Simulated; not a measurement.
# IrCl2, PBEsol: a self-consistent calculation at fixed positions

Program: an electronic-structure code (development build), plane waves with its own PAW datasets. The cell is a known structure type with other elements put in, at an estimated volume. It was generated, and needn't be a real material.

## Input

Lengths are in Å, energies in eV and positions fractional. Keys for the starting density, mixing and convergence are left out.

```yaml
crystal:
  lattice:
    - [1.815832, 3.145109, 0.0]
    - [-1.815832, 3.145109, 0.0]
    - [0.0, 0.0, 6.039614]
  atoms:
    - { symbol: Ir, position: [0.0, 0.0, 0.0] }
    - { symbol: Cl, position: [0.33333, 0.33334, 0.25] }
    - { symbol: Cl, position: [0.66667, 0.66666, 0.75] }
kpoints:
  mp_grid: { grid: [6, 6, 3], shift: [0.0, 0.0, 0.5] }
magnetization:
  spin_polarized: false
scf:
  occupations: { method: fermi_dirac }
  lower_state_search: "off"
hamiltonian:
  pseudopotentials: { kind: paw }
  xc: pbesol
basis:
  ecutwfc: 420
```

## Result

- Free energy: -13919.6037 eV per cell, -4639.8679 eV per atom (its zero depends on the PAW datasets)
- Energy extrapolated to zero smearing: -13919.5273 eV per cell
- Valence electrons: 31
- k-points at the start of the run: 17
- Spin: not polarised

Electrons near each atom are the smooth valence density's integral over a sphere (radii in Å: Ir 1.40, Cl 1.28). The spheres may overlap, only waves up to 11 Å⁻¹ are summed, and the values aren't ionic charges.

| Atom | Electrons |
|---|---|
| Ir 1 | 15.60 |
| Cl 2 | 6.13 |
| Cl 3 | 6.13 |

Long-wave Fourier components of the smooth valence density, as its integral over the cell times exp(-iG·r), in electrons:

| h k l | d, Å | Re | Im |
|---|---|---|---|
| 0 0 1 | 6.040 | 14.7 | 0.00 |
| 0 1 0 | 3.145 | 6.71 | 0.00 |
| 1 0 0 | 3.145 | 6.71 | 0.00 |
| 1 1 0 | 3.145 | 6.71 | 0.00 |
| 0 0 2 | 3.020 | 3.12 | 0.00 |
| 0 1 1 | 2.789 | 3.91 | 0.00 |
| 0 1 -1 | 2.789 | 14.5 | 0.00 |
| 1 0 1 | 2.789 | 3.91 | 0.00 |
| 1 0 -1 | 2.789 | 14.5 | 0.00 |
| 1 1 1 | 2.789 | 14.5 | 0.00 |
| 1 1 -1 | 2.789 | 3.91 | 0.00 |
| 0 1 2 | 2.178 | 8.45 | 0.00 |
| 0 1 -2 | 2.178 | 8.39 | 0.00 |
| 1 0 2 | 2.178 | 8.45 | 0.00 |

This state isn't known to be the ground state.
